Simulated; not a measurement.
# Nb2Cs4Se8Ag2K, r2SCAN: a self-consistent calculation at fixed positions

Program: an electronic-structure code (development build), plane waves with its own PAW datasets. The cell is a crystal's, with a point defect. It was generated, and needn't be a real material.

## Input

Lengths are in Å, energies in eV and positions fractional. Keys for the starting density, mixing and convergence are left out.

```yaml
crystal:
  lattice:
    - [-6.127751, 0.009832, -0.029915]
    - [3.125689, 0.040128, 12.748625]
    - [3.05223, 7.310857, 0.040776]
  atoms:
    - { symbol: Nb, position: [0.624553, 0.252826, 0.247428] }
    - { symbol: Nb, position: [0.374204, 0.748967, 0.753785] }
    - { symbol: Cs, position: [0.194172, 0.393281, 0.750355] }
    - { symbol: Cs, position: [0.568559, 0.110156, 0.751032] }
    - { symbol: Cs, position: [0.809756, 0.608013, 0.248824] }
    - { symbol: Cs, position: [0.452339, 0.88926, 0.249736] }
    - { symbol: Se, position: [0.796427, 0.358498, 0.05558] }
    - { symbol: Se, position: [0.556063, 0.364147, 0.449881] }
    - { symbol: Se, position: [0.895091, 0.140624, 0.447183] }
    - { symbol: Se, position: [0.25681, 0.139225, 0.05576] }
    - { symbol: Se, position: [0.199713, 0.635367, 0.954443] }
    - { symbol: Se, position: [0.441917, 0.645673, 0.556176] }
    - { symbol: Se, position: [0.102112, 0.862847, 0.545741] }
    - { symbol: Se, position: [0.74217, 0.857423, 0.952187] }
    - { symbol: Ag, position: [0.146748, 0.248262, 0.250015] }
    - { symbol: Ag, position: [0.857818, 0.755355, 0.750793] }
    - { symbol: K, position: [0.773922, 0.53618, 0.763517] }
kpoints:
  mp_grid: { grid: [3, 2, 3], shift: [0.5, 0.5, 0.0] }
magnetization:
  spin_polarized: false
scf:
  occupations: { method: fermi_dirac }
  lower_state_search: "off"
hamiltonian:
  pseudopotentials: { kind: paw }
  xc: r2scan
basis:
  ecutwfc: 500
```

## Result

- Free energy: -92463.2456 eV per cell, -5439.0144 eV per atom (its zero depends on the PAW datasets)
- Energy extrapolated to zero smearing: -92463.1123 eV per cell
- Valence electrons: 237
- k-points at the start of the run: 9
- Spin: not polarised

Electrons near each atom are the smooth valence density's integral over a sphere (radii in Å: Nb 1.40, Cs 1.40, Se 1.40, Ag 1.40, K 1.40). The spheres may overlap, only waves up to 11 Å⁻¹ are summed, and the values aren't ionic charges.

| Atom | Electrons |
|---|---|
| Nb 1 | 11.48 |
| Nb 2 | 11.47 |
| Cs 3 | 6.69 |
| Cs 4 | 6.68 |
| Cs 5 | 6.69 |
| Cs 6 | 6.69 |
| Se 7 | 15.22 |
| Se 8 | 15.14 |
| Se 9 | 15.08 |
| Se 10 | 15.14 |
| Se 11 | 15.21 |
| Se 12 | 15.27 |
| Se 13 | 15.05 |
| Se 14 | 15.16 |
| Ag 15 | 18.13 |
| Ag 16 | 18.17 |
| K 17 | 8.10 |

Long-wave Fourier components of the smooth valence density, as its integral over the cell times exp(-iG·r), in electrons:

| h k l | d, Å | Re | Im |
|---|---|---|---|
| 0 1 0 | 12.733 | -8.05 | 2.22 |
| 0 0 1 | 7.316 | 1.29 | 6.10 |
| 0 2 0 | 6.367 | -65.4 | -2.18 |
| 0 1 1 | 6.363 | -70.7 | -7.12 |
| 0 1 -1 | 6.324 | 67.7 | 7.55 |
| 1 -1 0 | 5.531 | 10.3 | -6.27 |
| 1 -1 -1 | 5.525 | -9.84 | -0.81 |
| 1 0 0 | 5.516 | 2.96 | 7.59 |
| 1 0 -1 | 5.498 | 13.9 | 0.09 |
| 0 2 1 | 4.819 | 2.76 | 4.84 |
| 0 2 -1 | 4.786 | -2.43 | -7.69 |
| 1 -2 -1 | 4.726 | 21.8 | 1.79 |
| 1 -2 0 | 4.722 | 24.1 | 6.19 |
| 1 1 0 | 4.695 | 14.7 | -5.61 |

This state isn't known to be the ground state.
